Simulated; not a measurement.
# Se8Cu4Sm4, r2SCAN: a self-consistent calculation at fixed positions

Program: an electronic-structure code (development build), plane waves with its own PAW datasets. The cell is strained, with displaced atoms. It was generated, and needn't be a real material.

## Input

Lengths are in Å, energies in eV and positions fractional. Keys for the starting density, mixing and convergence are left out.

```yaml
crystal:
  lattice:
    - [6.642446, -0.069465, 0.138524]
    - [-0.076937, 7.395348, 0.197202]
    - [-0.727121, 0.196593, 7.112371]
  atoms:
    - { symbol: Se, position: [0.081714, 0.372485, 0.318335] }
    - { symbol: Se, position: [0.91548, 0.845769, 0.193026] }
    - { symbol: Se, position: [0.909453, 0.634088, 0.733103] }
    - { symbol: Se, position: [0.098732, 0.107459, 0.818029] }
    - { symbol: Cu, position: [0.12612, 0.649453, 0.053163] }
    - { symbol: Cu, position: [0.896907, 0.129979, 0.448823] }
    - { symbol: Cu, position: [0.948075, 0.327965, 0.955793] }
    - { symbol: Cu, position: [0.115431, 0.817641, 0.557065] }
    - { symbol: Sm, position: [0.294889, 0.036737, 0.17591] }
    - { symbol: Sm, position: [0.693804, 0.538514, 0.301014] }
    - { symbol: Sm, position: [0.686294, 0.971959, 0.763244] }
    - { symbol: Sm, position: [0.27209, 0.437764, 0.709165] }
    - { symbol: Se, position: [0.582447, 0.284051, 0.042406] }
    - { symbol: Se, position: [0.427453, 0.802515, 0.521293] }
    - { symbol: Se, position: [0.422018, 0.749232, 0.963398] }
    - { symbol: Se, position: [0.618648, 0.231974, 0.53451] }
kpoints:
  mp_grid: { grid: [3, 3, 3], shift: [0.0, 0.0, 0.0] }
magnetization:
  spin_polarized: false
scf:
  occupations: { method: fermi_dirac }
  lower_state_search: standard
hamiltonian:
  pseudopotentials: { kind: paw }
  xc: r2scan
basis:
  ecutwfc: 500
```

## Result

- Free energy: -103380.9406 eV per cell, -6461.3088 eV per atom (its zero depends on the PAW datasets)
- Energy extrapolated to zero smearing: -103380.5346 eV per cell
- Valence electrons: 268
- k-points at the start of the run: 14
- Spin: not polarised

Electrons near each atom are the smooth valence density's integral over a sphere (radii in Å: Se 1.40, Cu 1.40, Sm 1.40). The spheres may overlap, only waves up to 11 Å⁻¹ are summed, and the values aren't ionic charges.

| Atom | Electrons |
|---|---|
| Se 1 | 15.18 |
| Se 2 | 15.16 |
| Se 3 | 15.20 |
| Se 4 | 15.29 |
| Cu 5 | 18.71 |
| Cu 6 | 18.72 |
| Cu 7 | 18.59 |
| Cu 8 | 18.81 |
| Sm 9 | 13.67 |
| Sm 10 | 13.68 |
| Sm 11 | 13.84 |
| Sm 12 | 13.68 |
| Se 13 | 15.20 |
| Se 14 | 15.40 |
| Se 15 | 15.29 |
| Se 16 | 15.47 |

Long-wave Fourier components of the smooth valence density, as the integral over the cell of the density times exp(-iG·r), in electrons:

| h k l | d, Å | Re | Im |
|---|---|---|---|
| 0 1 0 | 7.386 | 4.61 | 2.22 |
| 0 0 1 | 7.118 | 3.09 | 6.88 |
| 1 0 0 | 6.622 | 41.3 | -5.81 |
| 0 1 1 | 5.269 | -22.9 | 4.69 |
| 1 0 -1 | 5.055 | -1.84 | -9.66 |
| 0 1 -1 | 4.994 | -14.3 | -6.09 |
| 1 -1 0 | 4.970 | -33.2 | 4.42 |
| 1 1 0 | 4.892 | 21.9 | -0.70 |
| 1 0 1 | 4.665 | 7.94 | -14.1 |
| 1 -1 -1 | 4.272 | 12.0 | 1.62 |
| 1 1 -1 | 4.077 | -7.49 | -1.20 |
| 1 1 1 | 3.988 | -28.8 | -9.60 |
| 1 -1 1 | 3.902 | -25.3 | -7.28 |
| 0 2 0 | 3.693 | -38.6 | 4.97 |

This state isn't known to be the ground state. Spin polarisation was switched off, and a magnetic state may lie much lower.
